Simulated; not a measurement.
# Yb2Cs2S6Zn2, r2SCAN: a self-consistent calculation at fixed positions

Program: an electronic-structure code (development build), plane waves with its own PAW datasets. The cell is a known structure type with other elements put in, at an estimated volume. It was generated, and needn't be a real material.

## Input

Lengths are in Å, energies in eV and positions fractional. Keys for the starting density, mixing and convergence are left out.

```yaml
crystal:
  lattice:
    - [3.976777, 0.0, 0.0]
    - [1.988388, -7.683522, 0.0]
    - [0.0, 0.0, -10.519724]
  atoms:
    - { symbol: Yb, position: [0.0, 0.0, 0.0] }
    - { symbol: Yb, position: [0.0, 0.0, 0.5] }
    - { symbol: Cs, position: [0.74146, 0.51708, 0.75] }
    - { symbol: Cs, position: [0.25854, 0.48292, 0.25] }
    - { symbol: S, position: [0.38274, 0.23452, 0.94461] }
    - { symbol: S, position: [0.61726, 0.76548, 0.44461] }
    - { symbol: S, position: [0.61726, 0.76548, 0.05539] }
    - { symbol: S, position: [0.38274, 0.23452, 0.55539] }
    - { symbol: S, position: [0.05479, 0.89042, 0.75] }
    - { symbol: S, position: [0.94521, 0.10958, 0.25] }
    - { symbol: Zn, position: [0.46031, 0.07938, 0.75] }
    - { symbol: Zn, position: [0.53969, 0.92062, 0.25] }
kpoints:
  mp_grid: { grid: [5, 3, 2], shift: [0.5, 0.0, 0.5] }
magnetization:
  spin_polarized: false
scf:
  occupations: { method: fermi_dirac, width: 0.0632 }
  lower_state_search: standard
hamiltonian:
  pseudopotentials: { kind: paw }
  xc: r2scan
basis:
  ecutwfc: 500
```

## Result

- Free energy: -51088.6257 eV per cell, -4257.3855 eV per atom (its zero depends on the PAW datasets)
- Energy extrapolated to zero smearing: -51088.5193 eV per cell
- Valence electrons: 126
- k-points at the start of the run: 8
- Spin: not polarised

Electrons near each atom are the smooth valence density's integral over a sphere (radii in Å: Yb 1.40, Cs 1.40, S 1.32, Zn 1.40). The spheres may overlap, only waves up to 11 Å⁻¹ are summed, and the values aren't ionic charges.

| Atom | Electrons |
|---|---|
| Yb 1 | 21.96 |
| Yb 2 | 21.96 |
| Cs 3 | 6.69 |
| Cs 4 | 6.69 |
| S 5 | 5.34 |
| S 6 | 5.34 |
| S 7 | 5.34 |
| S 8 | 5.34 |
| S 9 | 5.39 |
| S 10 | 5.39 |
| Zn 11 | 11.33 |
| Zn 12 | 11.33 |

Long-wave Fourier components of the smooth valence density, as its integral over the cell times exp(-iG·r), in electrons:

| h k l | d, Å | Re | Im |
|---|---|---|---|
| 0 1 0 | 7.684 | 59.8 | 0.00 |
| 0 1 1 | 6.205 | 9.39 | 0.00 |
| 0 1 -1 | 6.205 | -9.39 | 0.00 |
| 0 0 2 | 5.260 | 13.5 | 0.00 |
| 0 1 2 | 4.340 | 26.5 | 0.00 |
| 0 1 -2 | 4.340 | 26.5 | 0.00 |
| 1 1 0 | 3.850 | 14.2 | 0.00 |
| 1 0 0 | 3.850 | 14.2 | 0.00 |
| 0 2 0 | 3.842 | 42.6 | 0.00 |
| 1 1 1 | 3.615 | -1.91 | 0.00 |
| 1 1 -1 | 3.615 | 1.91 | 0.00 |
| 1 0 1 | 3.615 | 1.91 | 0.00 |
| 1 0 -1 | 3.615 | -1.91 | 0.00 |
| 0 2 1 | 3.609 | 11.2 | 0.00 |

This state isn't known to be the ground state.
